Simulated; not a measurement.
# SrAs2Ir4, r2SCAN0: a self-consistent calculation at fixed positions

Program: an electronic-structure code (development build), plane waves with its own PAW datasets. The cell is a known structure type with other elements put in, at an estimated volume. It was generated, and needn't be a real material.

## Input

Lengths are in Å, energies in eV and positions fractional. Keys for the starting density, mixing and convergence are left out.

```yaml
crystal:
  lattice:
    - [2.14746, 3.719506, 0.0]
    - [-2.14746, 3.719506, 0.0]
    - [0.0, -2.479671, 7.988298]
  atoms:
    - { symbol: Sr, position: [0.0, 0.0, 0.0] }
    - { symbol: As, position: [0.2474, 0.2474, 0.7422] }
    - { symbol: As, position: [0.7526, 0.7526, 0.2578] }
    - { symbol: Ir, position: [0.1434, 0.1434, 0.4302] }
    - { symbol: Ir, position: [0.8566, 0.8566, 0.5698] }
    - { symbol: Ir, position: [0.4385, 0.4385, 0.3155] }
    - { symbol: Ir, position: [0.5615, 0.5615, 0.6845] }
kpoints:
  mp_grid: { grid: [3, 3, 2], shift: [0, 0, 0] }
magnetization:
  spin_polarized: false
scf:
  occupations: { method: fermi_dirac }
hamiltonian:
  pseudopotentials: { kind: paw }
  xc: r2scan0
basis:
  ecutwfc: 500
```

## Result

The hybrid ran on the mesh above. Its free energy and density were then corrected to a 5×5×3 mesh, by adding the change that an r2SCAN run showed between the two meshes.

- Free energy: -61063.1034 eV per cell, -8723.3005 eV per atom (its zero depends on the PAW datasets)
- Valence electrons: 108
- k-points at the start of the run: 8
- Spin: not polarised

Electrons near each atom are the smooth valence density's integral over a sphere (radii in Å: Sr 1.40, As 1.40, Ir 1.40). The spheres may overlap, only waves up to 11 Å⁻¹ are summed, and the values aren't ionic charges.

| Atom | Electrons |
|---|---|
| Sr 1 | 8.02 |
| As 2 | 14.38 |
| As 3 | 14.38 |
| Ir 4 | 16.22 |
| Ir 5 | 16.22 |
| Ir 6 | 16.18 |
| Ir 7 | 16.18 |

Long-wave Fourier components of the smooth valence density, as its integral over the cell times exp(-iG·r), in electrons:

| h k l | d, Å | Re | Im |
|---|---|---|---|
| 0 0 1 | 7.988 | -33.7 | 0.00 |
| 0 0 2 | 3.994 | -18.3 | 0.00 |
| 1 1 -1 | 3.675 | -1.24 | 0.00 |
| 0 1 0 | 3.675 | -1.25 | 0.00 |
| 1 0 0 | 3.675 | -1.25 | 0.00 |
| 1 1 0 | 3.552 | -5.35 | 0.00 |
| 0 1 -1 | 3.552 | -5.36 | 0.00 |
| 1 0 -1 | 3.552 | -5.36 | 0.00 |
| 1 1 -2 | 3.160 | 7.15 | 0.00 |
| 0 1 1 | 3.160 | 7.15 | 0.00 |
| 1 0 1 | 3.160 | 7.15 | 0.00 |
| 0 1 -2 | 2.938 | 9.05 | 0.00 |
| 1 0 -2 | 2.938 | 9.05 | 0.00 |
| 1 1 1 | 2.938 | 9.06 | 0.00 |

This state isn't known to be the ground state.
